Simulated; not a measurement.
# Mg2Te2, PBEsol: a self-consistent calculation at fixed positions

Program: an electronic-structure code (development build), plane waves with its own PAW datasets. The cell is strained, with displaced atoms. It was generated, and needn't be a real material.

## Input

Lengths are in Å, energies in eV and positions fractional. Keys for the starting density, mixing and convergence are left out.

```yaml
crystal:
  lattice:
    - [2.389838, 3.951621, 0.071453]
    - [-2.208569, 3.846965, 0.088697]
    - [-0.027964, 0.149944, 7.61338]
  atoms:
    - { symbol: Mg, position: [0.274519, 0.304648, 0.973768], spin: 0.25 }
    - { symbol: Mg, position: [0.634884, 0.720209, 0.504043], spin: 0.25 }
    - { symbol: Te, position: [0.365232, 0.242269, 0.344957], spin: 0.25 }
    - { symbol: Te, position: [0.677068, 0.715184, 0.876751], spin: 0.25 }
kpoints:
  mp_grid: { grid: [5, 5, 3], shift: [0.0, 0.0, 0.5] }
magnetization:
  spin_polarized: true
scf:
  occupations: { method: fermi_dirac, width: 0.0225 }
hamiltonian:
  pseudopotentials: { kind: paw }
  xc: pbesol
basis:
  ecutwfc: 420
total_charge: -1.0
```

## Result

- Free energy: -17621.8905 eV per cell, -4405.4726 eV per atom (its zero depends on the PAW datasets)
- Energy extrapolated to zero smearing: -17621.8882 eV per cell
- Valence electrons: 53
- k-points at the start of the run: 38
- Spin: collinear, with every site's spin moment under 0.01 μB

Electrons near each atom are the smooth valence density's integral over a sphere (radii in Å: Mg 1.40, Te 1.40). The spheres may overlap, only waves up to 11 Å⁻¹ are summed, and the values aren't ionic charges.

| Atom | Electrons |
|---|---|
| Mg 1 | 9.15 |
| Mg 2 | 9.11 |
| Te 3 | 14.34 |
| Te 4 | 14.36 |

Long-wave Fourier components of the smooth valence density, as its integral over the cell times exp(-iG·r), in electrons:

| h k l | d, Å | Re | Im |
|---|---|---|---|
| 0 0 1 | 7.609 | 2.11 | -0.14 |
| 1 0 0 | 4.040 | -19.4 | -0.18 |
| 1 1 0 | 3.894 | -29.5 | -2.44 |
| 0 1 0 | 3.880 | -5.91 | 0.04 |
| 0 0 2 | 3.804 | 11.1 | 23.9 |
| 1 0 1 | 3.588 | -7.93 | 0.76 |
| 1 0 -1 | 3.549 | 16.8 | -3.83 |
| 1 1 1 | 3.525 | 6.60 | 0.79 |
| 0 1 1 | 3.495 | -18.2 | -3.43 |
| 0 1 -1 | 3.418 | 11.8 | 1.50 |
| 1 1 -1 | 3.411 | -12.7 | 1.14 |
| 1 0 2 | 2.788 | -2.79 | -8.15 |
| 1 1 2 | 2.778 | -8.47 | -19.4 |
| 0 1 2 | 2.755 | -1.59 | 1.84 |

This state isn't known to be the ground state.
